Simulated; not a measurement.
# Cu6Ge6Zr, r2SCAN: a self-consistent calculation at fixed positions

Program: an electronic-structure code (development build), plane waves with its own PAW datasets. The cell is a known structure type with other elements put in, then strained and with its atoms displaced. It was generated, and needn't be a real material.

## Input

Lengths are in Å, energies in eV and positions fractional. Keys for the starting density, mixing and convergence are left out.

```yaml
crystal:
  lattice:
    - [2.703971, 4.334324, -0.105868]
    - [-2.573737, 4.259134, -0.10182]
    - [-0.00638, -0.188981, 8.153122]
  atoms:
    - { symbol: Cu, position: [0.512157, 0.494244, 0.257191] }
    - { symbol: Cu, position: [0.499839, 0.995062, 0.253469] }
    - { symbol: Cu, position: [0.998652, 0.470658, 0.245539] }
    - { symbol: Cu, position: [0.002435, 0.499475, 0.743716] }
    - { symbol: Cu, position: [0.510126, 0.989729, 0.744483] }
    - { symbol: Cu, position: [0.491221, 0.50672, 0.747585] }
    - { symbol: Ge, position: [0.336365, 0.327666, 0.504063] }
    - { symbol: Ge, position: [0.668397, 0.670053, 0.502226] }
    - { symbol: Zr, position: [0.99828, 0.999748, 0.499392] }
    - { symbol: Ge, position: [0.010666, 0.991075, 0.157897] }
    - { symbol: Ge, position: [0.998465, 0.004459, 0.837533] }
    - { symbol: Ge, position: [0.332174, 0.338519, 0.990497] }
    - { symbol: Ge, position: [0.66388, 0.666019, 0.997624] }
kpoints:
  mp_grid: { grid: [4, 4, 3], shift: [0.0, 0.0, 0.5] }
magnetization:
  spin_polarized: false
scf:
  occupations: { method: fermi_dirac, width: 0.022 }
  lower_state_search: "off"
hamiltonian:
  pseudopotentials: { kind: paw }
  xc: r2scan
basis:
  ecutwfc: 500
```

## Result

- Free energy: -69799.6318 eV per cell, -5369.2024 eV per atom (its zero depends on the PAW datasets)
- Energy extrapolated to zero smearing: -69799.6279 eV per cell
- Valence electrons: 210
- k-points at the start of the run: 26
- Spin: not polarised

Electrons near each atom are the smooth valence density's integral over a sphere (radii in Å: Cu 1.40, Ge 1.40, Zr 1.40). The spheres may overlap, only waves up to 11 Å⁻¹ are summed, and the values aren't ionic charges.

| Atom | Electrons |
|---|---|
| Cu 1 | 18.92 |
| Cu 2 | 18.89 |
| Cu 3 | 18.87 |
| Cu 4 | 18.96 |
| Cu 5 | 18.98 |
| Cu 6 | 19.01 |
| Ge 7 | 13.25 |
| Ge 8 | 13.28 |
| Zr 9 | 10.04 |
| Ge 10 | 13.02 |
| Ge 11 | 13.04 |
| Ge 12 | 13.05 |
| Ge 13 | 13.07 |

Long-wave Fourier components of the smooth valence density, as its integral over the cell times exp(-iG·r), in electrons:

| h k l | d, Å | Re | Im |
|---|---|---|---|
| 0 0 1 | 8.146 | 0.92 | 1.66 |
| 1 0 0 | 4.555 | -25.1 | 0.75 |
| 0 1 0 | 4.437 | -24.5 | -1.00 |
| 1 1 0 | 4.292 | -24.6 | -4.09 |
| 0 0 2 | 4.073 | -54.5 | -1.09 |
| 1 0 -1 | 4.019 | 4.47 | -0.32 |
| 0 1 -1 | 3.937 | 6.90 | 1.10 |
| 1 0 1 | 3.933 | 7.10 | -1.26 |
| 1 1 -1 | 3.873 | 10.3 | 0.34 |
| 0 1 1 | 3.858 | 0.14 | -0.49 |
| 1 1 1 | 3.725 | 0.21 | -1.13 |
| 1 0 -2 | 3.075 | 7.52 | 2.27 |
| 0 1 -2 | 3.037 | 6.17 | 1.17 |
| 1 1 -2 | 3.027 | 7.71 | 1.03 |

This state isn't known to be the ground state.
